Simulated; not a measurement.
# Ni2Li2Te2, a composed functional: a self-consistent calculation at fixed positions

Program: an electronic-structure code (development build), plane waves with its own PAW datasets. The cell is a known structure type with other elements put in, then strained and with its atoms displaced. It was generated, and needn't be a real material.

## Input

Lengths are in Å, energies in eV and positions fractional. Keys for the starting density, mixing and convergence are left out.

```yaml
crystal:
  lattice:
    - [4.009897, 0.001158, -0.028733]
    - [0.001158, 4.063412, 0.022797]
    - [-0.046642, 0.037006, 6.534665]
  atoms:
    - { symbol: Ni, position: [0.703266, 0.253428, 0.506975] }
    - { symbol: Ni, position: [0.297236, 0.733785, 0.507022] }
    - { symbol: Li, position: [0.269683, 0.175637, 0.15188] }
    - { symbol: Li, position: [0.748119, 0.789396, 0.782119] }
    - { symbol: Te, position: [0.253797, 0.271455, 0.738896] }
    - { symbol: Te, position: [0.749421, 0.786758, 0.283896] }
kpoints:
  mp_grid: { grid: [5, 5, 3], shift: [0.0, 0.5, 0.5] }
magnetization:
  spin_polarized: false
scf:
  occupations: { method: fermi_dirac, width: 0.0131 }
  lower_state_search: "off"
hamiltonian:
  pseudopotentials: { kind: paw }
  xc: { exchange: r2scan, correlation: pbe }
basis:
  ecutwfc: 500
```

## Result

- Free energy: -26091.2431 eV per cell, -4348.5405 eV per atom (its zero depends on the PAW datasets)
- Energy extrapolated to zero smearing: -26091.2415 eV per cell
- Valence electrons: 74
- k-points at the start of the run: 38
- Spin: not polarised

Electrons near each atom are the smooth valence density's integral over a sphere (radii in Å: Ni 1.38, Li 1.40, Te 1.40). The spheres may overlap, only waves up to 11 Å⁻¹ are summed, and the values aren't ionic charges.

| Atom | Electrons |
|---|---|
| Ni 1 | 17.96 |
| Ni 2 | 17.97 |
| Li 3 | 2.67 |
| Li 4 | 2.77 |
| Te 5 | 14.37 |
| Te 6 | 14.39 |

Long-wave Fourier components of the smooth valence density, as its integral over the cell times exp(-iG·r), in electrons:

| h k l | d, Å | Re | Im |
|---|---|---|---|
| 0 0 1 | 6.534 | -35.7 | 2.19 |
| 0 1 0 | 4.063 | 0.74 | -0.11 |
| 1 0 0 | 4.010 | -9.57 | 0.04 |
| 0 1 1 | 3.468 | 19.1 | -6.13 |
| 1 0 -1 | 3.439 | -8.82 | -1.84 |
| 0 1 -1 | 3.433 | -15.0 | 2.07 |
| 1 0 1 | 3.396 | 25.3 | -2.64 |
| 0 0 2 | 3.267 | 6.71 | -0.82 |
| 1 1 0 | 2.855 | 4.91 | 4.28 |
| 1 -1 0 | 2.853 | -4.13 | 3.62 |
| 1 -1 -1 | 2.632 | 23.0 | -1.71 |
| 1 1 -1 | 2.618 | -23.3 | -2.21 |
| 1 1 1 | 2.614 | -24.1 | -1.20 |
| 1 -1 1 | 2.597 | 22.2 | -2.19 |

This state isn't known to be the ground state.
